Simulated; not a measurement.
# Mn2CoSi2, a composed functional: a self-consistent calculation at fixed positions

Program: an electronic-structure code (development build), plane waves with its own PAW datasets. The cell is a known structure type with other elements put in, at an estimated volume. It was generated, and needn't be a real material.

## Input

Lengths are in Å, energies in eV and positions fractional. Keys for the starting density, mixing and convergence are left out.

```yaml
crystal:
  lattice:
    - [3.22332313, 0.0, 0.0]
    - [1.61166107, -6.06729749, 0.0]
    - [0.0, 0.0, -3.15117132]
  atoms:
    - { symbol: Mn, position: [0.14596, 0.70808, 0.0] }
    - { symbol: Mn, position: [0.85404, 0.29192, 0.0] }
    - { symbol: Co, position: [0.5, 0.0, 0.5] }
    - { symbol: Si, position: [0.7068, 0.5864, 0.5] }
    - { symbol: Si, position: [0.2932, 0.4136, 0.5] }
kpoints:
  mp_grid: { grid: [6, 3, 6], shift: [0.5, 0.0, 0.0] }
magnetization:
  spin_polarized: false
scf:
  occupations: { method: methfessel_paxton, width: 0.1246 }
  lower_state_search: "off"
hamiltonian:
  pseudopotentials: { kind: paw }
  xc:
    exchange: { pbe: { weight: 1.0, kappa: 0.563, mu: 0.2524 } }
    correlation: { pbe: { weight: 1.0, beta: 0.0437 } }
basis:
  ecutwfc: 420
```

## Result

- Free energy: -14236.1924 eV per cell, -2847.2385 eV per atom (its zero depends on the PAW datasets)
- Energy extrapolated to zero smearing: -14236.1910 eV per cell
- Valence electrons: 55
- k-points at the start of the run: 36
- Spin: not polarised

Electrons near each atom are the smooth valence density's integral over a sphere (radii in Å: Mn 1.40, Co 1.39, Si 1.40). The spheres may overlap, only waves up to 11 Å⁻¹ are summed, and the values aren't ionic charges.

| Atom | Electrons |
|---|---|
| Mn 1 | 14.97 |
| Mn 2 | 14.97 |
| Co 3 | 16.39 |
| Si 4 | 4.96 |
| Si 5 | 4.96 |

Long-wave Fourier components of the smooth valence density, as its integral over the cell times exp(-iG·r), in electrons:

| h k l | d, Å | Re | Im |
|---|---|---|---|
| 0 1 0 | 6.067 | 3.52 | 0.00 |
| 0 0 1 | 3.151 | 5.99 | 0.00 |
| 1 0 0 | 3.115 | -0.52 | 0.00 |
| 1 1 0 | 3.115 | -0.52 | 0.00 |
| 0 2 0 | 3.034 | -4.24 | 0.00 |
| 0 1 1 | 2.796 | -15.7 | 0.00 |
| 0 1 -1 | 2.796 | -15.7 | 0.00 |
| 1 2 0 | 2.521 | -27.7 | 0.00 |
| 1 -1 0 | 2.521 | -27.7 | 0.00 |
| 1 0 1 | 2.215 | 20.6 | 0.00 |
| 1 0 -1 | 2.215 | 20.6 | 0.00 |
| 1 1 1 | 2.215 | 20.6 | 0.00 |
| 1 1 -1 | 2.215 | 20.6 | 0.00 |
| 0 2 1 | 2.186 | -24.7 | 0.00 |

This state isn't known to be the ground state.
